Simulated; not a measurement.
# Pb2Ti2O6, a composed functional +U: a self-consistent calculation at fixed positions

Program: an electronic-structure code (development build), plane waves with its own PAW datasets. The cell matches entry 2107527 of the Crystallography Open Database, at 0.995 times its volume per atom.

## Input

Lengths are in Å, energies in eV and positions fractional. Keys for the starting density, mixing and convergence are left out.

```yaml
crystal:
  lattice:
    - [3.94136311, 3.94136311, 0.0]
    - [0.0, 3.94136311, 4.02014244]
    - [3.94136311, 0.0, 4.02014244]
  atoms:
    - { symbol: Pb, position: [0.0, 0.0, 0.0] }
    - { symbol: Pb, position: [0.5, 0.5, 0.5] }
    - { symbol: Ti, position: [0.2385, 0.2615, 0.2615], spin: 1.0 }
    - { symbol: Ti, position: [0.7385, 0.7615, 0.7615], spin: 1.0 }
    - { symbol: O, position: [0.467, 0.033, 0.033] }
    - { symbol: O, position: [0.967, 0.533, 0.533] }
    - { symbol: O, position: [0.4665, 0.5335, 0.0335] }
    - { symbol: O, position: [0.9665, 0.0335, 0.5335] }
    - { symbol: O, position: [0.4665, 0.0335, 0.5335] }
    - { symbol: O, position: [0.9665, 0.5335, 0.0335] }
kpoints:
  mp_grid: { grid: [4, 4, 4], shift: [0.0, 0.5, 0.5] }
magnetization:
  spin_polarized: true
scf:
  occupations: { method: methfessel_paxton, width: 0.0255 }
  lower_state_search: "off"
hamiltonian:
  pseudopotentials: { kind: paw }
  xc:
    exchange: { pbe: { weight: 1.0, kappa: 1.12, mu: 0.1694 } }
    correlation: { pbesol: 1.0 }
  hubbard: { projectors: atomic, sites: [{ species: Ti, l: d, u_eff: 2.38 }] }
basis:
  ecutwfc: 420
```

## Result

- Free energy: -32058.7506 eV per cell, -3205.8751 eV per atom (its zero depends on the PAW datasets)
- Energy extrapolated to zero smearing: -32058.7506 eV per cell
- Valence electrons: 88
- k-points at the start of the run: 11
- Spin: collinear, with every site's spin moment under 0.01 μB

Electrons near each atom are the smooth valence density's integral over a sphere (radii in Å: Pb 1.40, Ti 1.40, O 0.95). The spheres may overlap, only waves up to 11 Å⁻¹ are summed, and the values aren't ionic charges.

| Atom | Electrons |
|---|---|
| Pb 1 | 11.80 |
| Pb 2 | 11.80 |
| Ti 3 | 11.88 |
| Ti 4 | 11.88 |
| O 5 | 5.69 |
| O 6 | 5.69 |
| O 7 | 5.69 |
| O 8 | 5.69 |
| O 9 | 5.69 |
| O 10 | 5.69 |

Long-wave Fourier components of the smooth valence density, as its integral over the cell times exp(-iG·r), in electrons:

| h k l | d, Å | Re | Im |
|---|---|---|---|
| 0 1 1 | 4.020 | -7.59 | 6.68 |
| 1 0 1 | 3.941 | -8.66 | 0.00 |
| 1 1 0 | 3.941 | -8.66 | 0.00 |
| 1 0 -1 | 2.814 | 19.5 | -1.53 |
| 1 1 2 | 2.814 | 19.5 | 1.53 |
| 1 2 1 | 2.814 | 19.5 | 1.53 |
| 1 -1 0 | 2.814 | 19.5 | -1.53 |
| 0 1 -1 | 2.787 | 18.6 | 0.00 |
| 2 1 1 | 2.787 | 18.6 | 0.00 |
| 0 0 2 | 2.290 | 19.3 | -7.23 |
| 0 2 0 | 2.290 | 19.3 | -7.23 |
| 2 0 0 | 2.290 | 19.3 | 7.23 |
| 2 2 2 | 2.290 | 19.3 | -7.23 |
| 0 2 2 | 2.010 | 30.0 | -16.4 |

This state isn't known to be the ground state.
